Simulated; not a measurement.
# Si2EuAu2, a composed functional: a self-consistent calculation at fixed positions

Program: an electronic-structure code (development build), plane waves with its own PAW datasets. The cell is a known structure type with other elements put in, then strained and with its atoms displaced. It was generated, and needn't be a real material.

## Input

Lengths are in Å, energies in eV and positions fractional. Keys for the starting density, mixing and convergence are left out.

```yaml
crystal:
  lattice:
    - [0.031393, 4.230381, 0.086535]
    - [4.231765, 0.031393, -0.036898]
    - [2.175973, 2.02677, -5.236408]
  atoms:
    - { symbol: Si, position: [0.400651, 0.433883, 0.153759], spin: 0.0 }
    - { symbol: Si, position: [0.619064, 0.616093, 0.776109], spin: 0.0 }
    - { symbol: Eu, position: [0.024682, 0.024156, 0.999663], spin: 7.0 }
    - { symbol: Au, position: [0.710929, 0.261097, 0.493558], spin: 0.0 }
    - { symbol: Au, position: [0.281911, 0.72133, 0.470026], spin: 0.0 }
kpoints:
  mp_grid: { grid: [3, 3, 2], shift: [0, 0, 0] }
magnetization:
  spin_polarized: true
scf:
  occupations: { method: fermi_dirac }
hamiltonian:
  pseudopotentials: { kind: paw }
  xc: { preset: r2scan0, exx: 0.299 }
basis:
  ecutwfc: 500
```

## Result

The hybrid ran on the mesh above. Its free energy and density were then corrected to a 5×5×4 mesh, by adding the change that an r2SCAN run showed between the two meshes.

- Free energy: -36376.3865 eV per cell, -7275.2773 eV per atom (its zero depends on the PAW datasets)
- Valence electrons: 63
- k-points at the start of the run: 10
- Spin: collinear
- Total spin moment of the cell: about 6.7 μB

Electrons near each atom are the smooth valence density's integral over a sphere (radii in Å: Si 1.40, Eu 1.40, Au 1.40). The spheres may overlap, only waves up to 11 Å⁻¹ are summed, and the values aren't ionic charges. The spin moments are the program's own, from other spheres that don't overlap.

| Atom | Electrons | Spin moment, μB |
|---|---|---|
| Si 1 | 3.73 | -0.05 |
| Si 2 | 3.76 | -0.04 |
| Eu 3 | 14.93 | 6.83 |
| Au 4 | 18.02 | -0.06 |
| Au 5 | 18.02 | -0.05 |

Long-wave Fourier components of the smooth valence density, as its integral over the cell times exp(-iG·r), in electrons:

| h k l | d, Å | Re | Im |
|---|---|---|---|
| 0 0 1 | 5.257 | -16.1 | -3.19 |
| 1 0 0 | 3.978 | 2.49 | -1.84 |
| 0 1 1 | 3.949 | 14.2 | -1.03 |
| 0 1 0 | 3.901 | 5.05 | -1.51 |
| 1 0 1 | 3.869 | 12.5 | -1.76 |
| 1 1 1 | 3.014 | -11.6 | -7.47 |
| 1 -1 0 | 2.968 | -10.2 | 0.90 |
| 1 0 -1 | 2.753 | 15.6 | -2.09 |
| 0 1 2 | 2.723 | 3.47 | -2.89 |
| 0 1 -1 | 2.676 | 9.84 | -1.44 |
| 1 0 2 | 2.646 | 7.07 | -1.69 |
| 1 1 0 | 2.633 | 29.2 | -1.11 |
| 1 -1 -1 | 2.631 | 27.7 | -2.86 |
| 0 0 2 | 2.629 | 27.7 | 4.28 |

This state isn't known to be the ground state.
